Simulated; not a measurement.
# GaAg, PBEsol: a self-consistent calculation at fixed positions

Program: an electronic-structure code (development build), plane waves with its own PAW datasets. The cell is a known structure type with other elements put in, at an estimated volume. It was generated, and needn't be a real material.

## Input

Lengths are in Å, energies in eV and positions fractional. Keys for the starting density, mixing and convergence are left out.

```yaml
crystal:
  lattice:
    - [3.448537, 0.0, 0.0]
    - [0.0, 3.448537, 0.0]
    - [0.0, 0.0, 3.448537]
  atoms:
    - { symbol: Ga, position: [0.5, 0.5, 0.5] }
    - { symbol: Ag, position: [0.0, 0.0, 0.0] }
kpoints:
  mp_grid: { grid: [5, 5, 5], shift: [0.5, 0.5, 0.5] }
magnetization:
  spin_polarized: false
scf:
  occupations: { method: fermi_dirac }
  lower_state_search: "off"
hamiltonian:
  pseudopotentials: { kind: paw }
  xc: pbesol
basis:
  ecutwfc: 420
```

## Result

- Free energy: -11265.0155 eV per cell, -5632.5077 eV per atom (its zero depends on the PAW datasets)
- Energy extrapolated to zero smearing: -11264.9844 eV per cell
- Valence electrons: 32
- k-points at the start of the run: 10
- Spin: not polarised

Electrons near each atom are the smooth valence density's integral over a sphere (radii in Å: Ga 1.40, Ag 1.40). The spheres may overlap, only waves up to 11 Å⁻¹ are summed, and the values aren't ionic charges.

| Atom | Electrons |
|---|---|
| Ga 1 | 11.72 |
| Ag 2 | 17.91 |

Long-wave Fourier components of the smooth valence density, as its integral over the cell times exp(-iG·r), in electrons:

| h k l | d, Å | Re | Im |
|---|---|---|---|
| 0 0 1 | 3.449 | 4.11 | 0.00 |
| 0 1 0 | 3.449 | 4.11 | 0.00 |
| 1 0 0 | 3.449 | 4.11 | 0.00 |
| 0 1 1 | 2.438 | 18.5 | 0.00 |
| 0 1 -1 | 2.438 | 18.5 | 0.00 |
| 1 0 1 | 2.438 | 18.5 | 0.00 |
| 1 0 -1 | 2.438 | 18.5 | 0.00 |
| 1 1 0 | 2.438 | 18.5 | 0.00 |
| 1 -1 0 | 2.438 | 18.5 | 0.00 |
| 1 1 1 | 1.991 | 1.39 | 0.00 |
| 1 1 -1 | 1.991 | 1.39 | 0.00 |
| 1 -1 1 | 1.991 | 1.39 | 0.00 |
| 1 -1 -1 | 1.991 | 1.39 | 0.00 |
| 0 0 2 | 1.724 | 12.8 | 0.00 |

This state isn't known to be the ground state.
